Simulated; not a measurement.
# As2Cu2O8, a composed functional: a self-consistent calculation at fixed positions

Program: an electronic-structure code (development build), plane waves with its own PAW datasets. The cell is a known structure type with other elements put in, then strained and with its atoms displaced. It was generated, and needn't be a real material.

## Input

Lengths are in Å, energies in eV and positions fractional. Keys for the starting density, mixing and convergence are left out.

```yaml
crystal:
  lattice:
    - [2.561049, 3.758725, 0.009262]
    - [2.559093, -3.757407, 0.003333]
    - [-0.016509, -0.005234, -6.661223]
  atoms:
    - { symbol: As, position: [0.36799, 0.639496, 0.75375] }
    - { symbol: As, position: [0.639193, 0.364341, 0.245435] }
    - { symbol: Cu, position: [0.987831, 0.000245, 0.996508] }
    - { symbol: Cu, position: [0.001389, 0.001573, 0.501757] }
    - { symbol: O, position: [0.710592, 0.76813, 0.75011] }
    - { symbol: O, position: [0.288502, 0.222258, 0.247328] }
    - { symbol: O, position: [0.768579, 0.70763, 0.254498] }
    - { symbol: O, position: [0.236969, 0.295875, 0.749011] }
    - { symbol: O, position: [0.244996, 0.75433, 0.929251] }
    - { symbol: O, position: [0.748445, 0.24009, 0.429744] }
    - { symbol: O, position: [0.756707, 0.25571, 0.073811] }
    - { symbol: O, position: [0.238416, 0.747369, 0.56699] }
kpoints:
  mp_grid: { grid: [4, 4, 3], shift: [0.5, 0.0, 0.5] }
magnetization:
  spin_polarized: false
scf:
  occupations: { method: fermi_dirac }
  lower_state_search: "off"
hamiltonian:
  pseudopotentials: { kind: paw }
  xc:
    exchange: { pbe: { weight: 1.0, kappa: 0.925, mu: 0.197 } }
    correlation: { pbe: { weight: 1.0, beta: 0.0406 } }
basis:
  ecutwfc: 420
```

## Result

- Free energy: -27474.1458 eV per cell, -2289.5122 eV per atom (its zero depends on the PAW datasets)
- Energy extrapolated to zero smearing: -27474.0051 eV per cell
- Valence electrons: 116
- k-points at the start of the run: 24
- Spin: not polarised

Electrons near each atom are the smooth valence density's integral over a sphere (radii in Å: As 1.40, Cu 1.40, O 0.95). The spheres may overlap, only waves up to 11 Å⁻¹ are summed, and the values aren't ionic charges.

| Atom | Electrons |
|---|---|
| As 1 | 20.93 |
| As 2 | 21.12 |
| Cu 3 | 18.69 |
| Cu 4 | 18.76 |
| O 5 | 6.17 |
| O 6 | 6.07 |
| O 7 | 6.15 |
| O 8 | 6.15 |
| O 9 | 6.11 |
| O 10 | 6.03 |
| O 11 | 6.25 |
| O 12 | 5.99 |

Long-wave Fourier components of the smooth valence density, as its integral over the cell times exp(-iG·r), in electrons:

| h k l | d, Å | Re | Im |
|---|---|---|---|
| 0 0 1 | 6.661 | 0.50 | 0.37 |
| 1 0 0 | 4.233 | 16.2 | 1.43 |
| 0 1 0 | 4.231 | 16.0 | 0.08 |
| 1 -1 0 | 3.758 | 26.2 | 0.66 |
| 1 0 -1 | 3.580 | -25.3 | 1.08 |
| 0 1 -1 | 3.576 | 24.5 | -0.38 |
| 0 1 1 | 3.566 | -25.6 | 0.16 |
| 1 0 1 | 3.564 | 24.4 | 1.24 |
| 0 0 2 | 3.331 | 2.05 | 0.29 |
| 1 -1 -1 | 3.275 | 26.9 | -0.13 |
| 1 -1 1 | 3.271 | -27.2 | 1.91 |
| 1 0 -2 | 2.624 | 39.8 | 0.34 |
| 0 1 -2 | 2.621 | 41.3 | -0.87 |
| 0 1 2 | 2.613 | 38.3 | 0.62 |

This state isn't known to be the ground state.
